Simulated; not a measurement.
# Co3B2Ce, PBE: a self-consistent calculation at fixed positions

Program: an electronic-structure code (development build), plane waves with its own PAW datasets. The cell is strained, with displaced atoms. It was generated, and needn't be a real material.

## Input

Lengths are in Å, energies in eV and positions fractional. Keys for the starting density, mixing and convergence are left out.

```yaml
crystal:
  lattice:
    - [4.9298802, -0.0060282, -0.02216275]
    - [-2.47016067, 4.40113439, 0.0506444]
    - [-0.01330378, 0.02742274, 3.04539394]
  atoms:
    - { symbol: Co, position: [0.49497039, 0.00017639, 0.49050125] }
    - { symbol: Co, position: [0.50952932, 0.49791097, 0.45818586] }
    - { symbol: Co, position: [0.01497491, 0.5037209, 0.5020852] }
    - { symbol: B, position: [0.32939379, 0.66097457, 0.99927024] }
    - { symbol: B, position: [0.67283509, 0.33098919, 0.00950607] }
    - { symbol: Ce, position: [0.99021519, 0.98340359, 0.01797446] }
kpoints:
  mp_grid: { grid: [4, 4, 6], shift: [0.5, 0.0, 0.0] }
magnetization:
  spin_polarized: false
scf:
  occupations: { method: methfessel_paxton, width: 0.1868 }
  lower_state_search: "off"
hamiltonian:
  pseudopotentials: { kind: paw }
  xc: pbe
basis:
  ecutwfc: 420
```

## Result

- Free energy: -22268.6234 eV per cell, -3711.4372 eV per atom (its zero depends on the PAW datasets)
- Energy extrapolated to zero smearing: -22268.6256 eV per cell
- Valence electrons: 69
- k-points at the start of the run: 48
- Spin: not polarised

Electrons near each atom are the smooth valence density's integral over a sphere (radii in Å: Co 1.39, B 1.15, Ce 1.40). The spheres may overlap, only waves up to 11 Å⁻¹ are summed, and the values aren't ionic charges.

| Atom | Electrons |
|---|---|
| Co 1 | 17.36 |
| Co 2 | 17.43 |
| Co 3 | 17.46 |
| B 4 | 3.05 |
| B 5 | 3.03 |
| Ce 6 | 9.55 |

Long-wave Fourier components of the smooth valence density, as its integral over the cell times exp(-iG·r), in electrons:

| h k l | d, Å | Re | Im |
|---|---|---|---|
| 0 1 0 | 4.398 | -9.35 | 0.87 |
| 1 -1 0 | 4.304 | -9.36 | -0.77 |
| 1 0 0 | 4.296 | -9.21 | -0.50 |
| 0 0 1 | 3.045 | -30.2 | -4.56 |
| 0 1 1 | 2.525 | 13.1 | 2.02 |
| 1 -2 0 | 2.522 | -6.38 | -0.52 |
| 1 1 0 | 2.517 | -6.34 | 1.03 |
| 1 -1 -1 | 2.505 | 14.1 | 3.04 |
| 1 0 1 | 2.486 | 13.3 | 4.43 |
| 1 0 -1 | 2.483 | 12.8 | -2.51 |
| 0 1 -1 | 2.483 | 13.0 | -1.63 |
| 1 -1 1 | 2.467 | 13.3 | -2.45 |
| 2 -1 0 | 2.465 | -6.24 | 4.06 |
| 0 2 0 | 2.199 | 32.3 | 0.15 |

This state isn't known to be the ground state.
